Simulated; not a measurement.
# S4C4Pb2N4, r2SCAN: a self-consistent calculation at fixed positions

Program: an electronic-structure code (development build), plane waves with its own PAW datasets. The cell is strained, with displaced atoms. It was generated, and needn't be a real material.

## Input

Lengths are in Å, energies in eV and positions fractional. Keys for the starting density, mixing and convergence are left out.

```yaml
crystal:
  lattice:
    - [4.981386, 3.364394, 0.035135]
    - [4.934318, -3.294906, 0.017938]
    - [0.304978, -0.019214, -8.435113]
  atoms:
    - { symbol: S, position: [0.234417, 0.353587, 0.827608] }
    - { symbol: S, position: [0.651074, 0.762133, 0.672765] }
    - { symbol: S, position: [0.762681, 0.647636, 0.170074] }
    - { symbol: S, position: [0.350915, 0.231942, 0.326756] }
    - { symbol: C, position: [0.520578, 0.243216, 0.900223] }
    - { symbol: C, position: [0.753648, 0.482883, 0.603192] }
    - { symbol: C, position: [0.483757, 0.755295, 0.102473] }
    - { symbol: C, position: [0.247801, 0.511553, 0.397665] }
    - { symbol: Pb, position: [0.111443, 0.890183, 0.751048] }
    - { symbol: Pb, position: [0.885855, 0.115527, 0.249616] }
    - { symbol: "N", position: [0.71777, 0.164504, 0.946098] }
    - { symbol: "N", position: [0.835352, 0.280977, 0.551204] }
    - { symbol: "N", position: [0.282668, 0.834718, 0.051759] }
    - { symbol: "N", position: [0.16865, 0.718726, 0.445498] }
kpoints:
  mp_grid: { grid: [3, 4, 2], shift: [0.5, 0.5, 0.0] }
magnetization:
  spin_polarized: false
scf:
  occupations: { method: fermi_dirac }
  lower_state_search: "off"
hamiltonian:
  pseudopotentials: { kind: paw }
  xc: r2scan
basis:
  ecutwfc: 500
```

## Result

- Free energy: -30009.7352 eV per cell, -2143.5525 eV per atom (its zero depends on the PAW datasets)
- Energy extrapolated to zero smearing: -30009.7352 eV per cell
- Valence electrons: 88
- k-points at the start of the run: 12
- Spin: not polarised

Electrons near each atom are the smooth valence density's integral over a sphere (radii in Å: S 1.32, C 1.06, Pb 1.40, N 1.02). The spheres may overlap, only waves up to 11 Å⁻¹ are summed, and the values aren't ionic charges.

| Atom | Electrons |
|---|---|
| S 1 | 5.50 |
| S 2 | 5.60 |
| S 3 | 5.59 |
| S 4 | 5.59 |
| C 5 | 4.74 |
| C 6 | 4.69 |
| C 7 | 4.68 |
| C 8 | 4.63 |
| Pb 9 | 11.70 |
| Pb 10 | 11.70 |
| N 11 | 5.32 |
| N 12 | 5.25 |
| N 13 | 5.24 |
| N 14 | 5.21 |

Long-wave Fourier components of the smooth valence density, as the integral over the cell of the density times exp(-iG·r), in electrons:

| h k l | d, Å | Re | Im |
|---|---|---|---|
| 0 0 1 | 8.437 | 0.25 | -0.03 |
| 1 0 0 | 5.564 | 8.46 | 0.20 |
| 0 1 0 | 5.491 | 8.60 | -0.35 |
| 1 1 0 | 4.955 | 20.0 | -0.41 |
| 1 0 1 | 4.673 | -2.34 | 0.36 |
| 0 1 1 | 4.647 | 2.16 | 0.28 |
| 1 0 -1 | 4.617 | -13.2 | -0.18 |
| 0 1 -1 | 4.558 | 13.5 | 0.06 |
| 1 1 1 | 4.331 | -0.10 | 0.12 |
| 0 0 2 | 4.218 | -11.6 | 0.19 |
| 1 1 -1 | 4.216 | 0.10 | 0.06 |
| 1 0 2 | 3.383 | 2.61 | 0.06 |
| 0 1 2 | 3.380 | 2.54 | 0.35 |
| 1 0 -2 | 3.340 | -23.0 | -0.12 |

This state isn't known to be the ground state.
